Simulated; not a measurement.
# Si4Cu4Nb5, a composed functional: a self-consistent calculation at fixed positions

Program: an electronic-structure code (development build), plane waves with its own PAW datasets. The cell is strained, with displaced atoms. It was generated, and needn't be a real material.

## Input

Lengths are in Å, energies in eV and positions fractional. Keys for the starting density, mixing and convergence are left out.

```yaml
crystal:
  lattice:
    - [-0.031426, 0.012796, 3.729326]
    - [5.075947, -4.939191, 1.802079]
    - [5.259406, 5.091224, -1.89103]
  atoms:
    - { symbol: Si, position: [0.229975, 0.184596, 0.686758] }
    - { symbol: Si, position: [0.455442, 0.312517, 0.189398] }
    - { symbol: Si, position: [0.747308, 0.821913, 0.3156] }
    - { symbol: Si, position: [0.575181, 0.693518, 0.819258] }
    - { symbol: Cu, position: [0.35131, 0.679652, 0.46245] }
    - { symbol: Cu, position: [0.056621, 0.543669, 0.663266] }
    - { symbol: Cu, position: [0.586876, 0.329938, 0.51106] }
    - { symbol: Cu, position: [0.927752, 0.48798, 0.33861] }
    - { symbol: Nb, position: [0.110797, 0.071924, 0.324604] }
    - { symbol: Nb, position: [0.200963, 0.683287, 0.086156] }
    - { symbol: Nb, position: [0.886023, 0.945659, 0.672162] }
    - { symbol: Nb, position: [0.805671, 0.303665, 0.92543] }
    - { symbol: Nb, position: [0.479067, 0.991688, 0.996091] }
kpoints:
  mp_grid: { grid: [5, 3, 3], shift: [0.0, 0.0, 0.0] }
magnetization:
  spin_polarized: false
scf:
  occupations: { method: fermi_dirac }
  lower_state_search: "off"
hamiltonian:
  pseudopotentials: { kind: paw }
  xc:
    exchange: { pbe: { weight: 1.0, kappa: 0.636, mu: 0.2065 } }
    correlation: pbe
basis:
  ecutwfc: 420
```

## Result

- Free energy: -51708.2445 eV per cell, -3977.5573 eV per atom (its zero depends on the PAW datasets)
- Energy extrapolated to zero smearing: -51708.1678 eV per cell
- Valence electrons: 157
- k-points at the start of the run: 23
- Spin: not polarised

Electrons near each atom are the smooth valence density's integral over a sphere (radii in Å: Si 1.40, Cu 1.40, Nb 1.40). The spheres may overlap, only waves up to 11 Å⁻¹ are summed, and the values aren't ionic charges.

| Atom | Electrons |
|---|---|
| Si 1 | 3.91 |
| Si 2 | 3.73 |
| Si 3 | 3.97 |
| Si 4 | 3.69 |
| Cu 5 | 19.04 |
| Cu 6 | 18.84 |
| Cu 7 | 18.94 |
| Cu 8 | 18.99 |
| Nb 9 | 11.37 |
| Nb 10 | 11.32 |
| Nb 11 | 11.40 |
| Nb 12 | 11.30 |
| Nb 13 | 11.53 |

Long-wave Fourier components of the smooth valence density, as its integral over the cell times exp(-iG·r), in electrons:

| h k l | d, Å | Re | Im |
|---|---|---|---|
| 0 0 1 | 7.310 | -33.4 | -3.47 |
| 0 1 0 | 7.095 | -27.2 | 3.09 |
| 0 1 1 | 5.165 | 28.1 | 1.40 |
| 0 1 -1 | 5.020 | 24.7 | -4.07 |
| 0 0 2 | 3.655 | 18.2 | 4.89 |
| 0 2 0 | 3.547 | 13.6 | -5.89 |
| 1 0 -1 | 3.527 | 4.62 | 0.55 |
| 1 0 0 | 3.504 | 12.6 | -3.77 |
| 1 1 0 | 3.488 | 11.3 | 4.38 |
| 1 1 -1 | 3.487 | 4.81 | -4.64 |
| 0 1 2 | 3.288 | 6.22 | -4.13 |
| 0 2 1 | 3.228 | -9.52 | 3.11 |
| 0 1 -2 | 3.212 | -12.0 | -0.37 |
| 0 2 -1 | 3.156 | 1.49 | 1.05 |

This state isn't known to be the ground state.
